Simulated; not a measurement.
# Lu2Au6, LDA: a self-consistent calculation at fixed positions

Program: an electronic-structure code (development build), plane waves with its own PAW datasets. The cell is a known structure type with other elements put in, then strained and with its atoms displaced. It was generated, and needn't be a real material.

## Input

Lengths are in Å, energies in eV and positions fractional. Keys for the starting density, mixing and convergence are left out.

```yaml
crystal:
  lattice:
    - [5.964929, 0.030147, 0.032905]
    - [0.024844, 4.940816, -0.040597]
    - [0.027936, -0.041825, 5.131998]
  atoms:
    - { symbol: Lu, position: [0.009434, 0.985024, 0.666036] }
    - { symbol: Lu, position: [0.507743, 0.544949, 0.339828] }
    - { symbol: Au, position: [0.247059, 0.993961, 0.199899] }
    - { symbol: Au, position: [0.741154, 0.965176, 0.122309] }
    - { symbol: Au, position: [0.707818, 0.506033, 0.828587] }
    - { symbol: Au, position: [0.291177, 0.490322, 0.835182] }
    - { symbol: Au, position: [0.989863, 0.418438, 0.366125] }
    - { symbol: Au, position: [0.492942, 0.000531, 0.707518] }
kpoints:
  mp_grid: { grid: [3, 4, 4], shift: [0.5, 0.0, 0.0] }
magnetization:
  spin_polarized: false
scf:
  occupations: { method: fermi_dirac, width: 0.0272 }
  lower_state_search: "off"
hamiltonian:
  pseudopotentials: { kind: paw }
  xc: lda
basis:
  ecutwfc: 420
```

## Result

- Free energy: -106179.8127 eV per cell, -13272.4766 eV per atom (its zero depends on the PAW datasets)
- Energy extrapolated to zero smearing: -106179.8089 eV per cell
- Valence electrons: 164
- k-points at the start of the run: 26
- Spin: not polarised

Electrons near each atom are the smooth valence density's integral over a sphere (radii in Å: Lu 1.40, Au 1.40). The spheres may overlap, only waves up to 11 Å⁻¹ are summed, and the values aren't ionic charges.

| Atom | Electrons |
|---|---|
| Lu 1 | 22.99 |
| Lu 2 | 23.03 |
| Au 3 | 17.95 |
| Au 4 | 17.98 |
| Au 5 | 18.08 |
| Au 6 | 18.02 |
| Au 7 | 17.92 |
| Au 8 | 18.00 |

Long-wave Fourier components of the smooth valence density, as its integral over the cell times exp(-iG·r), in electrons:

| h k l | d, Å | Re | Im |
|---|---|---|---|
| 1 0 0 | 5.964 | -9.23 | 0.03 |
| 0 0 1 | 5.131 | -5.10 | 5.37 |
| 0 1 0 | 4.940 | 2.40 | 3.83 |
| 1 0 1 | 3.911 | -9.92 | 8.10 |
| 1 0 -1 | 3.869 | -8.27 | 1.68 |
| 1 1 0 | 3.824 | 14.9 | -14.3 |
| 1 -1 0 | 3.786 | 22.0 | 6.63 |
| 0 1 -1 | 3.588 | 3.99 | -5.09 |
| 0 1 1 | 3.530 | 5.65 | 10.7 |
| 1 -1 1 | 3.075 | 4.79 | 3.33 |
| 1 1 -1 | 3.074 | 5.50 | 9.26 |
| 1 1 1 | 3.058 | -20.2 | 15.3 |
| 1 -1 -1 | 3.018 | -9.63 | -1.26 |
| 2 0 0 | 2.982 | 13.8 | -3.01 |

This state isn't known to be the ground state.
